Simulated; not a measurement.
# Tb2Mn2Si2, PBE: a self-consistent calculation at fixed positions

Program: an electronic-structure code (development build), plane waves with its own PAW datasets. The cell is strained, with displaced atoms. It was generated, and needn't be a real material.

## Input

Lengths are in Å, energies in eV and positions fractional. Keys for the starting density, mixing and convergence are left out.

```yaml
crystal:
  lattice:
    - [3.894435, -0.055251, -0.040096]
    - [-0.055251, 4.003949, 0.051979]
    - [-0.071367, 0.092517, 7.119333]
  atoms:
    - { symbol: Tb, position: [0.994185, 0.513897, 0.644402], spin: 6.0 }
    - { symbol: Tb, position: [0.470017, 0.999834, 0.326785], spin: 6.0 }
    - { symbol: Mn, position: [0.077789, 0.991567, 0.981956], spin: 4.5 }
    - { symbol: Mn, position: [0.44268, 0.539311, 0.016583], spin: 4.5 }
    - { symbol: Si, position: [0.008248, 0.501201, 0.234456] }
    - { symbol: Si, position: [0.490032, 0.021627, 0.800856] }
kpoints:
  mp_grid: { grid: [5, 5, 3], shift: [0.5, 0.5, 0.5] }
magnetization:
  spin_polarized: true
scf:
  occupations: { method: fermi_dirac }
hamiltonian:
  pseudopotentials: { kind: paw }
  xc: pbe
basis:
  ecutwfc: 420
```

## Result

- Free energy: -28958.7511 eV per cell, -4826.4585 eV per atom (its zero depends on the PAW datasets)
- Energy extrapolated to zero smearing: -28958.5059 eV per cell
- Valence electrons: 76
- k-points at the start of the run: 38
- Spin: collinear
- Total spin moment of the cell: about 12.2 μB

Electrons near each atom are the smooth valence density's integral over a sphere (radii in Å: Tb 1.40, Mn 1.40, Si 1.40). The spheres may overlap, only waves up to 11 Å⁻¹ are summed, and the values aren't ionic charges. The spin moments are the program's own, from other spheres that don't overlap.

| Atom | Electrons | Spin moment, μB |
|---|---|---|
| Tb 1 | 16.79 | 6.01 |
| Tb 2 | 16.89 | 5.99 |
| Mn 3 | 14.87 | 1.75 |
| Mn 4 | 14.74 | -2.18 |
| Si 5 | 3.61 | -0.01 |
| Si 6 | 3.80 | -0.01 |

Long-wave Fourier components of the smooth valence density, as its integral over the cell times exp(-iG·r), in electrons:

| h k l | d, Å | Re | Im |
|---|---|---|---|
| 0 0 1 | 7.117 | 10.7 | -1.71 |
| 0 1 0 | 4.002 | 0.42 | 4.56 |
| 1 0 0 | 3.893 | -0.38 | -12.2 |
| 0 0 2 | 3.558 | 8.69 | -0.98 |
| 0 1 1 | 3.527 | 2.21 | -13.3 |
| 0 1 -1 | 3.451 | 3.01 | 18.4 |
| 1 0 -1 | 3.444 | -0.71 | -28.8 |
| 1 0 1 | 3.387 | -5.24 | 11.7 |
| 1 -1 0 | 2.830 | -6.73 | -3.02 |
| 1 1 0 | 2.753 | -4.20 | -4.42 |
| 0 1 2 | 2.693 | -1.76 | 26.2 |
| 1 -1 -1 | 2.659 | 26.1 | 1.08 |
| 1 0 -2 | 2.653 | 0.30 | 8.54 |
| 0 1 -2 | 2.626 | -4.28 | -20.3 |

This state isn't known to be the ground state. An open f shell has many self-consistent states, and a run often ends in a higher one.
